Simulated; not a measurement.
# CoO2H2, PBE +U: a self-consistent calculation at fixed positions

Program: an electronic-structure code (development build), plane waves with its own PAW datasets. The cell is a crystal's, with a point defect. It was generated, and needn't be a real material.

## Input

Lengths are in Å, energies in eV and positions fractional. Keys for the starting density, mixing and convergence are left out.

```yaml
crystal:
  lattice:
    - [3.158251, -0.0064, 0.001153]
    - [-1.584668, 2.744779, 0.002833]
    - [0.001698, 0.0058, 4.649569]
  symmetry: { detect: false, time_reversal: true }
  atoms:
    - { symbol: Co, position: [0.988135, 0.99835, 0.999656], spin: 3.0 }
    - { symbol: O, position: [0.335987, 0.665438, 0.216751] }
    - { symbol: O, position: [0.673571, 0.337841, 0.781652] }
    - { symbol: H, position: [0.329768, 0.667336, 0.457291] }
    - { symbol: H, position: [0.660619, 0.330698, 0.539889] }
kpoints:
  mp_grid: { grid: [7, 7, 4], shift: [0.5, 0.0, 0.0] }
magnetization:
  spin_polarized: true
scf:
  occupations: { method: fermi_dirac, width: 0.0106 }
  lower_state_search: "off"
hamiltonian:
  pseudopotentials: { kind: paw }
  xc: pbe
  hubbard:
    projectors: all-electron-ortho-atomic
    sites:
      - { l: d, u_eff: 4.83, site: 0 }
      - { l: p, u_eff: 0.0, site: 1 }
      - { l: p, u_eff: 0.0, site: 2 }
    v: [{ species: [Co, O], l: [d, p], v: 1.24, r_cut: 2.455 }]
basis:
  ecutwfc: 420
```

## Result

- Free energy: -6290.4992 eV per cell, -1258.0998 eV per atom (its zero depends on the PAW datasets)
- Energy extrapolated to zero smearing: -6290.4992 eV per cell
- Valence electrons: 31
- k-points at the start of the run: 99
- Spin: collinear
- Total spin moment of the cell: about 3.0 μB

Electrons near each atom are the smooth valence density's integral over a sphere (radii in Å: Co 1.39, O 0.95, H 0.66). The spheres may overlap, only waves up to 11 Å⁻¹ are summed, and the values aren't ionic charges. The spin moments are the program's own, from other spheres that don't overlap.

| Atom | Electrons | Spin moment, μB |
|---|---|---|
| Co 1 | 16.56 | 2.55 |
| O 2 | 5.75 | 0.07 |
| O 3 | 5.75 | 0.07 |
| H 4 | 0.75 | 0.00 |
| H 5 | 0.74 | 0.00 |

Long-wave Fourier components of the smooth valence density, as the integral over the cell of the density times exp(-iG·r), in electrons:

| h k l | d, Å | Re | Im |
|---|---|---|---|
| 0 0 1 | 4.650 | 15.4 | 0.03 |
| 0 1 0 | 2.742 | 7.13 | 0.17 |
| 1 -1 0 | 2.741 | 7.30 | 0.84 |
| 1 0 0 | 2.732 | 7.30 | 0.99 |
| 0 1 1 | 2.364 | 16.9 | 0.12 |
| 1 -1 -1 | 2.362 | 4.10 | 0.85 |
| 1 -1 1 | 2.361 | 16.9 | 0.66 |
| 0 1 -1 | 2.359 | 4.10 | 0.19 |
| 1 0 1 | 2.357 | 4.00 | 1.02 |
| 1 0 -1 | 2.353 | 16.9 | 0.60 |
| 0 0 2 | 2.325 | 4.61 | -0.01 |
| 0 1 2 | 1.775 | 12.2 | 0.11 |
| 1 -1 -2 | 1.774 | 9.29 | 0.51 |
| 1 -1 2 | 1.773 | 12.0 | 0.52 |

This state isn't known to be the ground state.
